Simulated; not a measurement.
# Ba2Te8Al4, r2SCAN: a self-consistent calculation at fixed positions

Program: an electronic-structure code (development build), plane waves with its own PAW datasets. The cell is a slab in vacuum. It was generated, and needn't be a real material.

## Input

Lengths are in Å, energies in eV and positions fractional. Keys for the starting density, mixing and convergence are left out.

```yaml
crystal:
  lattice:
    - [6.866137, 0.0, 0.0]
    - [-0.004192, 8.710873, 0.0]
    - [0.0, 0.0, 17.222033]
  atoms:
    - { symbol: Ba, position: [0.983399, 0.255354, 0.036193] }
    - { symbol: Ba, position: [0.043578, 0.733889, 0.303891] }
    - { symbol: Te, position: [0.700648, 0.9536, 0.471946] }
    - { symbol: Te, position: [0.716727, 0.426179, 0.387018] }
    - { symbol: Te, position: [0.785151, 0.537526, 0.130242] }
    - { symbol: Te, position: [0.705402, 0.088092, 0.21854] }
    - { symbol: Te, position: [0.249083, 0.981084, 0.146326] }
    - { symbol: Te, position: [0.278014, 0.419644, 0.202884] }
    - { symbol: Te, position: [0.233437, 0.592032, 0.454923] }
    - { symbol: Te, position: [0.262793, 0.040571, 0.362016] }
    - { symbol: Al, position: [0.049268, 0.761695, 0.040582] }
    - { symbol: Al, position: [0.045503, 0.2248, 0.275491] }
    - { symbol: Al, position: [0.477161, 0.775684, 0.038766] }
    - { symbol: Al, position: [0.540556, 0.221446, 0.300015] }
kpoints:
  mp_grid: { grid: [3, 2, 1], shift: [0.5, 0.5, 0.0] }
magnetization:
  spin_polarized: false
scf:
  occupations: { method: gaussian, width: 0.0712 }
  lower_state_search: "off"
hamiltonian:
  pseudopotentials: { kind: paw }
  xc: r2scan
basis:
  ecutwfc: 500
```

## Result

- Free energy: -70049.1975 eV per cell, -5003.5141 eV per atom (its zero depends on the PAW datasets)
- Energy extrapolated to zero smearing: -70049.1811 eV per cell
- Valence electrons: 160
- k-points at the start of the run: 3
- Spin: not polarised

Electrons near each atom are the smooth valence density's integral over a sphere (radii in Å: Ba 1.40, Te 1.40, Al 1.40). The spheres may overlap, only waves up to 11 Å⁻¹ are summed, and the values aren't ionic charges.

| Atom | Electrons |
|---|---|
| Ba 1 | 7.30 |
| Ba 2 | 7.34 |
| Te 3 | 13.83 |
| Te 4 | 14.00 |
| Te 5 | 14.06 |
| Te 6 | 14.37 |
| Te 7 | 14.09 |
| Te 8 | 14.11 |
| Te 9 | 13.92 |
| Te 10 | 14.15 |
| Al 11 | 1.61 |
| Al 12 | 1.82 |
| Al 13 | 1.56 |
| Al 14 | 2.40 |

Long-wave Fourier components of the smooth valence density, as its integral over the cell times exp(-iG·r), in electrons:

| h k l | d, Å | Re | Im |
|---|---|---|---|
| 0 0 1 | 17.222 | -14.7 | -102 |
| 0 1 0 | 8.711 | 2.97 | -7.38 |
| 0 0 2 | 8.611 | -3.72 | 0.17 |
| 0 1 1 | 7.773 | -15.3 | -11.8 |
| 0 1 -1 | 7.773 | 8.96 | -7.05 |
| 1 0 0 | 6.866 | 4.62 | -3.91 |
| 1 0 1 | 6.378 | 4.95 | -2.74 |
| 1 0 -1 | 6.378 | 17.8 | 0.49 |
| 0 1 2 | 6.124 | -6.88 | 17.7 |
| 0 1 -2 | 6.124 | -2.68 | 14.7 |
| 0 0 3 | 5.741 | -26.9 | -30.0 |
| 1 -1 0 | 5.394 | -16.7 | -9.58 |
| 1 1 0 | 5.391 | -0.28 | -0.05 |
| 1 0 2 | 5.368 | 4.56 | 3.77 |

This state isn't known to be the ground state.
